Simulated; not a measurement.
# Ni4Te8Br4Ir, a composed functional +U: a self-consistent calculation at fixed positions

Program: an electronic-structure code (development build), plane waves with its own PAW datasets. The cell is a crystal's, with a point defect. It was generated, and needn't be a real material.

## Input

Lengths are in Å, energies in eV and positions fractional. Keys for the starting density, mixing and convergence are left out.

```yaml
crystal:
  lattice:
    - [8.639168, 0.012547, 0.032722]
    - [0.007409, 5.103916, 0.004639]
    - [-2.894658, 0.00615, 11.461036]
  atoms:
    - { symbol: Ni, position: [0.530344, 0.125813, 0.245191] }
    - { symbol: Ni, position: [0.97517, 0.627532, 0.251756] }
    - { symbol: Ni, position: [0.44848, 0.841773, 0.750679] }
    - { symbol: Ni, position: [0.041957, 0.375489, 0.745911] }
    - { symbol: Te, position: [0.932418, 0.308837, 0.347469] }
    - { symbol: Te, position: [0.563142, 0.80504, 0.137722] }
    - { symbol: Te, position: [0.068056, 0.696421, 0.644354] }
    - { symbol: Te, position: [0.431912, 0.223856, 0.850472] }
    - { symbol: Br, position: [0.286779, 0.90894, 0.383481] }
    - { symbol: Br, position: [0.201007, 0.373939, 0.105297] }
    - { symbol: Br, position: [0.697795, 0.125775, 0.612556] }
    - { symbol: Br, position: [0.798232, 0.605788, 0.89631] }
    - { symbol: Te, position: [0.632918, 0.475934, 0.347925] }
    - { symbol: Te, position: [0.864074, 0.02659, 0.143048] }
    - { symbol: Te, position: [0.36156, 0.513034, 0.633863] }
    - { symbol: Te, position: [0.123021, 0.997352, 0.853715] }
    - { symbol: Ir, position: [0.760292, 0.129578, 0.855943] }
kpoints:
  mp_grid: { grid: [2, 4, 2], shift: [0.5, 0.5, 0.5] }
magnetization:
  spin_polarized: false
scf:
  occupations: { method: fermi_dirac }
  lower_state_search: "off"
hamiltonian:
  pseudopotentials: { kind: paw }
  xc: { exchange: { rpbe: 0.78, slater: 0.22 }, correlation: pbe }
  hubbard:
    projectors: all-electron-ortho-atomic
    sites:
      - { species: Ir, l: d, u_eff: 1.73 }
      - { species: Ni, l: d, u_eff: 1.76 }
basis:
  ecutwfc: 420
```

## Result

- Free energy: -101703.8079 eV per cell, -5982.5769 eV per atom (its zero depends on the PAW datasets)
- Energy extrapolated to zero smearing: -101703.6266 eV per cell
- Valence electrons: 245
- k-points at the start of the run: 8
- Spin: not polarised

Electrons near each atom are the smooth valence density's integral over a sphere (radii in Å: Ni 1.38, Te 1.40, Br 1.40, Ir 1.40). The spheres may overlap, only waves up to 11 Å⁻¹ are summed, and the values aren't ionic charges.

| Atom | Electrons |
|---|---|
| Ni 1 | 18.00 |
| Ni 2 | 17.87 |
| Ni 3 | 17.86 |
| Ni 4 | 18.03 |
| Te 5 | 14.40 |
| Te 6 | 14.24 |
| Te 7 | 14.39 |
| Te 8 | 14.11 |
| Br 9 | 5.94 |
| Br 10 | 5.95 |
| Br 11 | 5.94 |
| Br 12 | 6.06 |
| Te 13 | 14.17 |
| Te 14 | 14.04 |
| Te 15 | 14.19 |
| Te 16 | 14.06 |
| Ir 17 | 15.63 |

Eigenvalues of the Hubbard occupation matrices (for one spin):

- Ni 1 3d: 0.83 0.89 0.90 0.94 0.97
- Ni 2 3d: 0.82 0.89 0.90 0.95 0.97
- Ni 3 3d: 0.81 0.88 0.91 0.96 0.97
- Ni 4 3d: 0.85 0.86 0.91 0.96 0.97
- Ir 17 5d: 0.55 0.67 0.92 0.96 0.96

Long-wave Fourier components of the smooth valence density, as its integral over the cell times exp(-iG·r), in electrons:

| h k l | d, Å | Re | Im |
|---|---|---|---|
| 0 0 1 | 11.472 | 11.0 | 11.9 |
| 1 0 0 | 8.384 | 2.37 | 11.4 |
| 1 0 -1 | 7.713 | -44.1 | 10.5 |
| 1 0 1 | 6.104 | 36.3 | 12.8 |
| 0 0 2 | 5.736 | -91.8 | 11.0 |
| 1 0 -2 | 5.377 | 12.1 | -3.55 |
| 0 1 0 | 5.104 | 4.89 | -12.5 |
| 0 1 1 | 4.666 | 36.1 | -3.16 |
| 0 1 -1 | 4.660 | 32.5 | -10.7 |
| 1 1 0 | 4.366 | -10.3 | 8.38 |
| 1 -1 0 | 4.353 | -39.4 | 11.3 |
| 2 0 -1 | 4.285 | -3.18 | 12.9 |
| 1 0 2 | 4.278 | -14.8 | 1.78 |
| 1 1 -1 | 4.260 | -14.8 | -8.06 |

This state isn't known to be the ground state.
